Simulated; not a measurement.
# Rh4La2, r2SCAN: a self-consistent calculation at fixed positions

Program: an electronic-structure code (development build), plane waves with its own PAW datasets. The cell matches entry 1539384 of the Crystallography Open Database, at 0.997 times its volume per atom.

## Input

Lengths are in Å, energies in eV and positions fractional. Keys for the starting density, mixing and convergence are left out.

```yaml
crystal:
  lattice:
    - [0.0, 3.81011191, 3.81011191]
    - [3.81011191, 0.0, 3.81011191]
    - [3.81011191, 3.81011191, 0.0]
  atoms:
    - { symbol: Rh, position: [0.625, 0.625, 0.625] }
    - { symbol: Rh, position: [0.125, 0.625, 0.625] }
    - { symbol: Rh, position: [0.625, 0.625, 0.125] }
    - { symbol: Rh, position: [0.625, 0.125, 0.625] }
    - { symbol: La, position: [0.0, 0.0, 0.0] }
    - { symbol: La, position: [0.25, 0.25, 0.25] }
kpoints:
  mp_grid: { grid: [4, 4, 4], shift: [0.0, 0.0, 0.0] }
magnetization:
  spin_polarized: false
scf:
  occupations: { method: fermi_dirac }
  lower_state_search: "off"
hamiltonian:
  pseudopotentials: { kind: paw }
  xc: r2scan
basis:
  ecutwfc: 500
```

## Result

- Free energy: -38194.7679 eV per cell, -6365.7947 eV per atom (its zero depends on the PAW datasets)
- Energy extrapolated to zero smearing: -38194.7031 eV per cell
- Valence electrons: 90
- k-points at the start of the run: 8
- Spin: not polarised

Electrons near each atom are the smooth valence density's integral over a sphere (radii in Å: Rh 1.40, La 1.40). The spheres may overlap, only waves up to 11 Å⁻¹ are summed, and the values aren't ionic charges.

| Atom | Electrons |
|---|---|
| Rh 1 | 16.42 |
| Rh 2 | 16.42 |
| Rh 3 | 16.42 |
| Rh 4 | 16.42 |
| La 5 | 8.37 |
| La 6 | 8.37 |

Long-wave Fourier components of the smooth valence density, as its integral over the cell times exp(-iG·r), in electrons:

| h k l | d, Å | Re | Im |
|---|---|---|---|
| 0 1 0 | 4.399 | -12.7 | 12.7 |
| 1 0 0 | 4.399 | -12.7 | 12.7 |
| 1 1 1 | 4.399 | -12.7 | -12.7 |
| 0 0 1 | 4.399 | -12.7 | 12.7 |
| 1 1 2 | 2.694 | 6.36 | 0.00 |
| 1 2 1 | 2.694 | 6.36 | 0.00 |
| 1 -1 0 | 2.694 | 6.36 | 0.00 |
| 2 1 1 | 2.694 | 6.36 | 0.00 |
| 0 1 -1 | 2.694 | 6.36 | 0.00 |
| 1 0 -1 | 2.694 | 6.36 | 0.00 |
| 1 2 2 | 2.298 | 13.7 | -13.7 |
| 2 1 2 | 2.298 | 13.7 | -13.7 |
| 2 2 1 | 2.298 | 13.7 | -13.7 |
| 0 1 2 | 2.298 | 13.7 | 13.7 |

This state isn't known to be the ground state.
